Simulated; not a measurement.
# SrHGeGa, a composed functional: a self-consistent calculation at fixed positions

Program: an electronic-structure code (development build), plane waves with its own PAW datasets. The cell is a slab in vacuum. It was generated, and needn't be a real material.

## Input

Lengths are in Å, energies in eV and positions fractional. Keys for the starting density, mixing and convergence are left out.

```yaml
crystal:
  lattice:
    - [4.194999, 0.0, 0.0]
    - [2.022621, 6.073139, 0.0]
    - [0.0, 0.0, 19.25651974]
  atoms:
    - { symbol: Sr, position: [0.028941, 0.042701, 0.44140894] }
    - { symbol: H, position: [0.508538, 0.095855, 0.50443412] }
    - { symbol: Ge, position: [0.779936, 0.558629, 0.47724261] }
    - { symbol: Ga, position: [0.611287, 0.870149, 0.55859106] }
kpoints:
  mp_grid: { grid: [5, 3, 1], shift: [0.0, 0.0, 0.0] }
magnetization:
  spin_polarized: false
scf:
  occupations: { method: fermi_dirac }
  lower_state_search: "off"
hamiltonian:
  pseudopotentials: { kind: paw }
  xc:
    exchange: { pbe: { weight: 1.0, kappa: 0.472, mu: 0.2663 } }
    correlation: pbesol
efield:
  axis: 3
  dipole_correction: true
basis:
  ecutwfc: 420
```

## Result

- Free energy: -11693.5630 eV per cell, -2923.3908 eV per atom (its zero depends on the PAW datasets)
- Energy extrapolated to zero smearing: -11693.5300 eV per cell
- Valence electrons: 38
- k-points at the start of the run: 8
- Spin: not polarised

Electrons near each atom are the smooth valence density's integral over a sphere (radii in Å: Sr 1.40, H 0.66, Ge 1.40, Ga 1.40). The spheres may overlap, only waves up to 11 Å⁻¹ are summed, and the values aren't ionic charges.

| Atom | Electrons |
|---|---|
| Sr 1 | 8.01 |
| H 2 | 0.67 |
| Ge 3 | 12.66 |
| Ga 4 | 11.92 |

Long-wave Fourier components of the smooth valence density, as the integral over the cell of the density times exp(-iG·r), in electrons:

| h k l | d, Å | Re | Im |
|---|---|---|---|
| 0 0 1 | 19.256 | -35.8 | -0.75 |
| 0 0 2 | 9.628 | 29.8 | 1.37 |
| 0 0 3 | 6.419 | -21.5 | -1.89 |
| 0 1 0 | 6.073 | 4.35 | 10.5 |
| 0 1 1 | 5.792 | -6.42 | -7.95 |
| 0 1 -1 | 5.792 | -0.36 | -11.9 |
| 0 1 2 | 5.137 | 6.20 | 4.46 |
| 0 1 -2 | 5.137 | -4.63 | 12.1 |
| 0 0 4 | 4.814 | 12.8 | 2.45 |
| 0 1 3 | 4.412 | -3.92 | -0.51 |
| 0 1 -3 | 4.412 | 9.48 | -11.4 |
| 1 0 0 | 3.980 | -0.79 | 16.5 |
| 1 1 0 | 3.950 | -11.4 | -12.7 |
| 1 0 1 | 3.898 | -0.47 | -21.1 |

This state isn't known to be the ground state.
